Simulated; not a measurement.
# Fe2Cr4O7, r2SCAN: a self-consistent calculation at fixed positions

Program: an electronic-structure code (development build), plane waves with its own PAW datasets. The cell is a crystal's, with a point defect. It was generated, and needn't be a real material.

## Input

Lengths are in Å, energies in eV and positions fractional. Keys for the starting density, mixing and convergence are left out.

```yaml
crystal:
  lattice:
    - [0.022592, 4.24137, 4.223209]
    - [4.297527, -0.011077, 4.256878]
    - [4.282657, 4.260169, 0.003793]
  atoms:
    - { symbol: Fe, position: [0.158608, 0.11914, 0.145366] }
    - { symbol: Fe, position: [0.896156, 0.857867, 0.881133] }
    - { symbol: Cr, position: [0.479714, 0.481853, 0.529725] }
    - { symbol: Cr, position: [0.997913, 0.470507, 0.456952] }
    - { symbol: Cr, position: [0.567987, 0.502151, 0.94675] }
    - { symbol: Cr, position: [0.471578, 0.007132, 0.526291] }
    - { symbol: O, position: [0.277244, 0.277788, 0.242484] }
    - { symbol: O, position: [0.287812, 0.759776, 0.710392] }
    - { symbol: O, position: [0.242936, 0.262816, 0.758861] }
    - { symbol: O, position: [0.709425, 0.305558, 0.23516] }
    - { symbol: O, position: [0.745769, 0.724797, 0.729975] }
    - { symbol: O, position: [0.260953, 0.74188, 0.236093] }
    - { symbol: O, position: [0.741281, 0.698029, 0.285626] }
kpoints:
  mp_grid: { grid: [4, 4, 4], shift: [0.0, 0.5, 0.0] }
magnetization:
  spin_polarized: false
scf:
  occupations: { method: gaussian, width: 0.0413 }
  lower_state_search: "off"
hamiltonian:
  pseudopotentials: { kind: paw }
  xc: r2scan
basis:
  ecutwfc: 500
```

## Result

- Free energy: -26474.0460 eV per cell, -2036.4651 eV per atom (its zero depends on the PAW datasets)
- Energy extrapolated to zero smearing: -26474.0374 eV per cell
- Valence electrons: 130
- k-points at the start of the run: 32
- Spin: not polarised

Electrons near each atom are the smooth valence density's integral over a sphere (radii in Å: Fe 1.40, Cr 1.40, O 0.95). The spheres may overlap, only waves up to 11 Å⁻¹ are summed, and the values aren't ionic charges.

| Atom | Electrons |
|---|---|
| Fe 1 | 16.04 |
| Fe 2 | 15.45 |
| Cr 3 | 13.68 |
| Cr 4 | 13.92 |
| Cr 5 | 14.15 |
| Cr 6 | 13.70 |
| O 7 | 5.80 |
| O 8 | 5.76 |
| O 9 | 5.68 |
| O 10 | 5.66 |
| O 11 | 5.76 |
| O 12 | 5.61 |
| O 13 | 5.72 |

Long-wave Fourier components of the smooth valence density, as its integral over the cell times exp(-iG·r), in electrons:

| h k l | d, Å | Re | Im |
|---|---|---|---|
| 0 1 0 | 4.939 | -10.2 | 2.90 |
| 1 1 1 | 4.922 | 3.26 | 1.59 |
| 0 0 1 | 4.916 | -6.37 | -2.07 |
| 1 0 0 | 4.887 | -7.67 | -6.98 |
| 0 1 1 | 4.279 | -7.12 | 3.05 |
| 1 0 1 | 4.256 | 3.17 | -1.41 |
| 1 1 0 | 4.238 | -7.56 | -8.68 |
| 1 2 1 | 3.024 | -25.0 | -0.09 |
| 1 1 2 | 3.020 | -15.6 | 0.14 |
| 1 -1 0 | 3.015 | 26.6 | -12.2 |
| 0 1 -1 | 3.014 | 26.9 | 1.46 |
| 1 0 -1 | 2.998 | 20.7 | 10.3 |
| 2 1 1 | 2.993 | -17.5 | 15.7 |
| 0 2 1 | 2.583 | -29.1 | 1.39 |

This state isn't known to be the ground state.
